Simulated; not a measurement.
# Cs2Au2Te2, a composed functional: a self-consistent calculation at fixed positions

Program: an electronic-structure code (development build), plane waves with its own PAW datasets. The cell is a slab in vacuum. It was generated, and needn't be a real material.

## Input

Lengths are in Å, energies in eV and positions fractional. Keys for the starting density, mixing and convergence are left out.

```yaml
crystal:
  lattice:
    - [6.116248, 0.0, 0.0]
    - [0.046005, -7.341539, 0.0]
    - [0.0, 0.0, 15.25413]
  atoms:
    - { symbol: Cs, position: [0.287359, 0.672009, 0.088297] }
    - { symbol: Cs, position: [0.806063, 0.321662, 0.078603] }
    - { symbol: Au, position: [0.022194, 0.015066, 0.260311] }
    - { symbol: Au, position: [0.504011, 0.019333, 0.262793] }
    - { symbol: Te, position: [0.262315, 0.322102, 0.240979] }
    - { symbol: Te, position: [0.770739, 0.7077, 0.253129] }
kpoints:
  mp_grid: { grid: [3, 3, 1], shift: [0.0, 0.0, 0.0] }
magnetization:
  spin_polarized: false
scf:
  occupations: { method: fermi_dirac }
  lower_state_search: "off"
hamiltonian:
  pseudopotentials: { kind: paw }
  xc: { exchange: { rpbe: 0.61, rpw86: 0.39 }, correlation: pbe }
basis:
  ecutwfc: 420
```

## Result

- Free energy: -51787.4815 eV per cell, -8631.2469 eV per atom (its zero depends on the PAW datasets)
- Energy extrapolated to zero smearing: -51787.4674 eV per cell
- Valence electrons: 88
- k-points at the start of the run: 5
- Spin: not polarised

Electrons near each atom are the smooth valence density's integral over a sphere (radii in Å: Cs 1.40, Au 1.40, Te 1.40). The spheres may overlap, only waves up to 11 Å⁻¹ are summed, and the values aren't ionic charges.

| Atom | Electrons |
|---|---|
| Cs 1 | 6.68 |
| Cs 2 | 6.68 |
| Au 3 | 17.75 |
| Au 4 | 17.74 |
| Te 5 | 14.11 |
| Te 6 | 14.05 |

Long-wave Fourier components of the smooth valence density, as its integral over the cell times exp(-iG·r), in electrons:

| h k l | d, Å | Re | Im |
|---|---|---|---|
| 0 0 1 | 15.254 | 12.3 | -77.3 |
| 0 0 2 | 7.627 | -56.7 | -8.88 |
| 0 1 0 | 7.341 | 18.0 | -2.92 |
| 0 1 1 | 6.615 | -10.5 | -21.9 |
| 0 1 -1 | 6.615 | -5.59 | 19.8 |
| 1 0 0 | 6.116 | 1.30 | -2.22 |
| 1 0 1 | 5.677 | -1.52 | -1.78 |
| 1 0 -1 | 5.677 | 3.18 | -0.10 |
| 0 1 2 | 5.289 | -26.3 | 11.7 |
| 0 1 -2 | 5.289 | -24.1 | -7.91 |
| 0 0 3 | 5.085 | 5.02 | 44.9 |
| 1 0 2 | 4.771 | -2.33 | 1.43 |
| 1 0 -2 | 4.771 | 2.09 | 2.97 |
| 1 1 0 | 4.714 | -14.6 | 0.82 |

This state isn't known to be the ground state.
